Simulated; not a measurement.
# Te12, r2SCAN: a self-consistent calculation at fixed positions

Program: an electronic-structure code (development build), plane waves with its own PAW datasets. The cell is a slab in vacuum. It was generated, and needn't be a real material.

## Input

Lengths are in Å, energies in eV and positions fractional. Keys for the starting density, mixing and convergence are left out.

```yaml
crystal:
  lattice:
    - [4.408532, 0.0, 0.0]
    - [0.278071, -5.866276, 0.0]
    - [0.0, 0.0, 30.48379506]
  atoms:
    - { symbol: Te, position: [0.379095, 0.154423, 0.27883667] }
    - { symbol: Te, position: [0.861963, 0.155714, 0.40728795] }
    - { symbol: Te, position: [0.380536, 0.15711, 0.53811192] }
    - { symbol: Te, position: [0.823528, 0.203447, 0.66067956] }
    - { symbol: Te, position: [0.349395, 0.862874, 0.35482614] }
    - { symbol: Te, position: [0.84733, 0.854323, 0.47922903] }
    - { symbol: Te, position: [0.366323, 0.850816, 0.60085539] }
    - { symbol: Te, position: [0.822209, 0.852666, 0.72116333] }
    - { symbol: Te, position: [0.881331, 0.483972, 0.32711498] }
    - { symbol: Te, position: [0.46514, 0.509422, 0.43895284] }
    - { symbol: Te, position: [0.907463, 0.503285, 0.57081276] }
    - { symbol: Te, position: [0.524156, 0.565497, 0.6983571] }
kpoints:
  mp_grid: { grid: [4, 3, 1], shift: [0.0, 0.0, 0.0] }
magnetization:
  spin_polarized: false
scf:
  occupations: { method: fermi_dirac }
  lower_state_search: "off"
hamiltonian:
  pseudopotentials: { kind: paw }
  xc: r2scan
efield:
  axis: 3
  dipole_correction: true
  amplitude: -0.29
basis:
  ecutwfc: 500
```

## Result

- Free energy: -83934.5151 eV per cell, -6994.5429 eV per atom (its zero depends on the PAW datasets)
- Energy extrapolated to zero smearing: -83934.4677 eV per cell
- Valence electrons: 192
- k-points at the start of the run: 7
- Spin: not polarised

Electrons near each atom are the smooth valence density's integral over a sphere (radii in Å: Te 1.40). The spheres may overlap, only waves up to 11 Å⁻¹ are summed, and the values aren't ionic charges.

| Atom | Electrons |
|---|---|
| Te 1 | 13.92 |
| Te 2 | 14.03 |
| Te 3 | 14.05 |
| Te 4 | 14.09 |
| Te 5 | 13.94 |
| Te 6 | 14.00 |
| Te 7 | 14.05 |
| Te 8 | 14.39 |
| Te 9 | 13.88 |
| Te 10 | 14.00 |
| Te 11 | 13.96 |
| Te 12 | 14.38 |

Long-wave Fourier components of the smooth valence density, as its integral over the cell times exp(-iG·r), in electrons:

| h k l | d, Å | Re | Im |
|---|---|---|---|
| 0 0 1 | 30.484 | -123 | 5.22 |
| 0 0 2 | 15.242 | -0.33 | -0.54 |
| 0 0 3 | 10.161 | 44.5 | -6.52 |
| 0 0 4 | 7.621 | -4.71 | 2.61 |
| 0 0 5 | 6.097 | -22.7 | 9.15 |
| 0 1 0 | 5.866 | 6.83 | 1.24 |
| 0 1 1 | 5.761 | -20.6 | -2.94 |
| 0 1 -1 | 5.761 | 13.7 | 1.98 |
| 0 1 2 | 5.475 | 3.38 | 0.05 |
| 0 1 -2 | 5.475 | -2.40 | -0.59 |
| 0 0 6 | 5.081 | -4.77 | -11.8 |
| 0 1 3 | 5.080 | 13.4 | 2.10 |
| 0 1 -3 | 5.080 | -21.2 | -3.66 |
| 0 1 4 | 4.649 | -1.41 | 0.80 |

This state isn't known to be the ground state.
